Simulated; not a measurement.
# Ta2Se4Pb2, PBE: a self-consistent calculation at fixed positions

Program: an electronic-structure code (development build), plane waves with its own PAW datasets. The cell is strained, with displaced atoms. It was generated, and needn't be a real material. It carries a charge of +1 e.

## Input

Lengths are in Å, energies in eV and positions fractional. Keys for the starting density, mixing and convergence are left out.

```yaml
crystal:
  lattice:
    - [5.040462, 2.850183, -0.087362]
    - [-1.817728, 3.088469, 0.021107]
    - [-0.14741, -0.018864, 8.971346]
  atoms:
    - { symbol: Ta, position: [0.177742, 0.532749, 0.481954] }
    - { symbol: Ta, position: [0.666372, 0.000833, 0.507343] }
    - { symbol: Se, position: [0.979186, 0.010765, 0.309863] }
    - { symbol: Se, position: [0.498342, 0.520968, 0.319047] }
    - { symbol: Se, position: [0.984684, 0.985775, 0.694018] }
    - { symbol: Se, position: [0.490959, 0.515872, 0.694099] }
    - { symbol: Pb, position: [0.975567, 0.974858, 0.009274] }
    - { symbol: Pb, position: [0.508454, 0.564858, 0.997093] }
kpoints:
  mp_grid: { grid: [3, 5, 2], shift: [0.5, 0.5, 0.0] }
magnetization:
  spin_polarized: false
scf:
  occupations: { method: fermi_dirac, width: 0.0186 }
  lower_state_search: "off"
hamiltonian:
  pseudopotentials: { kind: paw }
  xc: pbe
total_charge: 1
basis:
  ecutwfc: 420
```

## Result

- Free energy: -65569.2947 eV per cell, -8196.1618 eV per atom (its zero depends on the PAW datasets)
- Energy extrapolated to zero smearing: -65569.2935 eV per cell
- Valence electrons: 117
- k-points at the start of the run: 16
- Spin: not polarised

Electrons near each atom are the smooth valence density's integral over a sphere (radii in Å: Ta 1.40, Se 1.40, Pb 1.40). The spheres may overlap, only waves up to 11 Å⁻¹ are summed, and the values aren't ionic charges.

| Atom | Electrons |
|---|---|
| Ta 1 | 11.12 |
| Ta 2 | 11.19 |
| Se 3 | 15.24 |
| Se 4 | 15.28 |
| Se 5 | 15.09 |
| Se 6 | 15.16 |
| Pb 7 | 11.96 |
| Pb 8 | 11.95 |

Long-wave Fourier components of the smooth valence density, as the integral over the cell of the density times exp(-iG·r), in electrons:

| h k l | d, Å | Re | Im |
|---|---|---|---|
| 0 0 1 | 8.968 | -20.5 | -0.68 |
| 1 0 0 | 5.788 | -0.95 | 4.25 |
| 1 0 -1 | 4.931 | 1.59 | 3.46 |
| 1 0 1 | 4.797 | 1.01 | -0.03 |
| 0 0 2 | 4.484 | 0.10 | 2.42 |
| 1 0 -2 | 3.598 | -3.35 | 1.48 |
| 0 1 0 | 3.583 | 0.89 | 9.44 |
| 1 0 2 | 3.494 | 0.05 | -0.93 |
| 0 1 1 | 3.341 | -0.31 | 2.21 |
| 0 1 -1 | 3.314 | 2.10 | 1.72 |
| 1 -1 0 | 3.070 | 51.0 | 19.2 |
| 1 1 0 | 3.023 | 52.4 | 12.0 |
| 0 0 3 | 2.989 | 41.7 | -5.36 |
| 1 -1 -1 | 2.928 | 3.47 | -10.5 |

This state isn't known to be the ground state.
